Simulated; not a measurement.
# F6CrHg2, a composed functional: a self-consistent calculation at fixed positions

Program: an electronic-structure code (development build), plane waves with its own PAW datasets. The cell is a crystal's, with a point defect. It was generated, and needn't be a real material.

## Input

Lengths are in Å, energies in eV and positions fractional. Keys for the starting density, mixing and convergence are left out.

```yaml
crystal:
  lattice:
    - [5.608666, 0.011242, 0.021432]
    - [-2.794597, 4.75908, 0.010347]
    - [0.013383, -3.153911, 5.158522]
  atoms:
    - { symbol: F, position: [0.251717, 0.850382, 0.752334] }
    - { symbol: F, position: [0.891032, 0.14288, 0.785054] }
    - { symbol: F, position: [0.618821, 0.564911, 0.816134] }
    - { symbol: F, position: [0.777675, 0.130439, 0.197125] }
    - { symbol: F, position: [0.087277, 0.80108, 0.214031] }
    - { symbol: F, position: [0.336862, 0.400202, 0.160403] }
    - { symbol: Cr, position: [0.969556, 0.006533, 0.02679] }
    - { symbol: Hg, position: [0.475968, 0.992303, 0.500686] }
    - { symbol: Hg, position: [0.022872, 0.252231, 0.549893] }
kpoints:
  mp_grid: { grid: [4, 5, 4], shift: [0.0, 0.0, 0.0] }
magnetization:
  spin_polarized: false
scf:
  occupations: { method: tetrahedron }
  lower_state_search: "off"
hamiltonian:
  pseudopotentials: { kind: paw }
  xc: { exchange: { rpw86: 0.14, slater: 0.86 }, correlation: pbe }
basis:
  ecutwfc: 420
```

## Result

- Free energy: -35024.4298 eV per cell, -3891.6033 eV per atom (its zero depends on the PAW datasets)
- Valence electrons: 96
- k-points at the start of the run: 42
- Spin: not polarised

Electrons near each atom are the smooth valence density's integral over a sphere (radii in Å: F 0.96, Cr 1.40, Hg 1.40). The spheres may overlap, only waves up to 11 Å⁻¹ are summed, and the values aren't ionic charges.

| Atom | Electrons |
|---|---|
| F 1 | 6.60 |
| F 2 | 6.80 |
| F 3 | 6.59 |
| F 4 | 6.75 |
| F 5 | 6.58 |
| F 6 | 6.60 |
| Cr 7 | 14.32 |
| Hg 8 | 18.55 |
| Hg 9 | 19.01 |

Long-wave Fourier components of the smooth valence density, as its integral over the cell times exp(-iG·r), in electrons:

| h k l | d, Å | Re | Im |
|---|---|---|---|
| 0 0 1 | 5.172 | -9.85 | 4.00 |
| 1 0 0 | 4.637 | 14.4 | -3.09 |
| 1 -1 0 | 4.605 | -1.53 | 18.6 |
| 0 1 -1 | 4.543 | -7.56 | 13.1 |
| 1 -1 1 | 4.101 | 23.4 | -9.39 |
| 1 0 -1 | 4.087 | 12.5 | 7.43 |
| 0 1 0 | 4.076 | 28.5 | -14.4 |
| 1 0 1 | 3.044 | 6.50 | 5.54 |
| 1 -1 -1 | 3.020 | 26.3 | -5.78 |
| 0 1 -2 | 2.995 | 25.8 | -7.87 |
| 2 -1 0 | 2.804 | 4.85 | 19.5 |
| 1 1 -1 | 2.769 | 3.19 | 15.3 |
| 1 -2 1 | 2.759 | 19.0 | -1.51 |
| 1 -1 2 | 2.613 | 8.28 | 7.65 |

This state isn't known to be the ground state.
